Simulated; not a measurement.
# Yb2Pt6, r2SCAN +U: a self-consistent calculation at fixed positions

Program: an electronic-structure code (development build), plane waves with its own PAW datasets. The cell matches entry 1522642 of the Crystallography Open Database, at 0.972 times its volume per atom.

## Input

Lengths are in Å, energies in eV and positions fractional. Keys for the starting density, mixing and convergence are left out.

```yaml
crystal:
  lattice:
    - [4.04308763, 0.0, 4.04308763]
    - [0.0, 4.04308763, 0.0]
    - [4.04308763, 0.0, -4.04308763]
  atoms:
    - { symbol: Yb, position: [0.0, 0.0, 0.0], spin: 1.0 }
    - { symbol: Yb, position: [0.5, 0.0, 0.5], spin: -1.0 }
    - { symbol: Pt, position: [0.25, 0.5, 0.75], spin: 0.0 }
    - { symbol: Pt, position: [0.75, 0.5, 0.25], spin: 0.0 }
    - { symbol: Pt, position: [0.0, 0.0, 0.5], spin: 0.0 }
    - { symbol: Pt, position: [0.5, 0.0, 0.0], spin: 0.0 }
    - { symbol: Pt, position: [0.25, 0.5, 0.25], spin: 0.0 }
    - { symbol: Pt, position: [0.75, 0.5, 0.75], spin: 0.0 }
kpoints:
  mp_grid: { grid: [3, 5, 3], shift: [0.0, 0.0, 0.0] }
magnetization:
  spin_polarized: true
scf:
  occupations: { method: fermi_dirac, width: 0.0514 }
hamiltonian:
  pseudopotentials: { kind: paw }
  xc: r2scan
  hubbard:
    projectors: all-electron-ortho-atomic
    sites: [{ species: Yb, l: f, u_eff: 5.43 }]
basis:
  ecutwfc: 500
```

## Result

- Free energy: -102839.0874 eV per cell, -12854.8859 eV per atom (its zero depends on the PAW datasets)
- Energy extrapolated to zero smearing: -102839.0680 eV per cell
- Valence electrons: 156
- k-points at the start of the run: 23 (the crystal's symmetry wasn't imposed)
- Spin: collinear
- Total spin moment of the cell: about 0.0 μB

Electrons near each atom are the smooth valence density's integral over a sphere (radii in Å: Yb 1.40, Pt 1.40). The spheres may overlap, only waves up to 11 Å⁻¹ are summed, and the values aren't ionic charges. The spin moments are the program's own, from other spheres that don't overlap.

| Atom | Electrons | Spin moment, μB |
|---|---|---|
| Yb 1 | 22.18 | 0.99 |
| Yb 2 | 22.18 | -0.99 |
| Pt 3 | 17.10 | 0.00 |
| Pt 4 | 17.10 | 0.00 |
| Pt 5 | 17.11 | 0.00 |
| Pt 6 | 17.11 | 0.00 |
| Pt 7 | 17.10 | 0.00 |
| Pt 8 | 17.10 | 0.00 |

Long-wave Fourier components of the smooth valence density, as its integral over the cell times exp(-iG·r), in electrons:

| h k l | d, Å | Re | Im |
|---|---|---|---|
| 0 1 0 | 4.043 | 10.8 | 0.00 |
| 1 0 1 | 4.043 | 10.8 | 0.00 |
| 1 0 -1 | 4.043 | 10.8 | 0.00 |
| 0 0 2 | 2.859 | 10.7 | 0.00 |
| 1 1 1 | 2.859 | 10.7 | 0.00 |
| 1 1 -1 | 2.859 | 10.7 | 0.00 |
| 1 -1 1 | 2.859 | 10.7 | 0.00 |
| 1 -1 -1 | 2.859 | 10.7 | 0.00 |
| 2 0 0 | 2.859 | 10.7 | 0.00 |
| 0 1 2 | 2.334 | 75.8 | 0.00 |
| 0 1 -2 | 2.334 | 75.8 | 0.00 |
| 2 1 0 | 2.334 | 75.8 | 0.00 |
| 2 -1 0 | 2.334 | 75.8 | 0.00 |
| 0 2 0 | 2.022 | 62.6 | 0.00 |

This state isn't known to be the ground state.
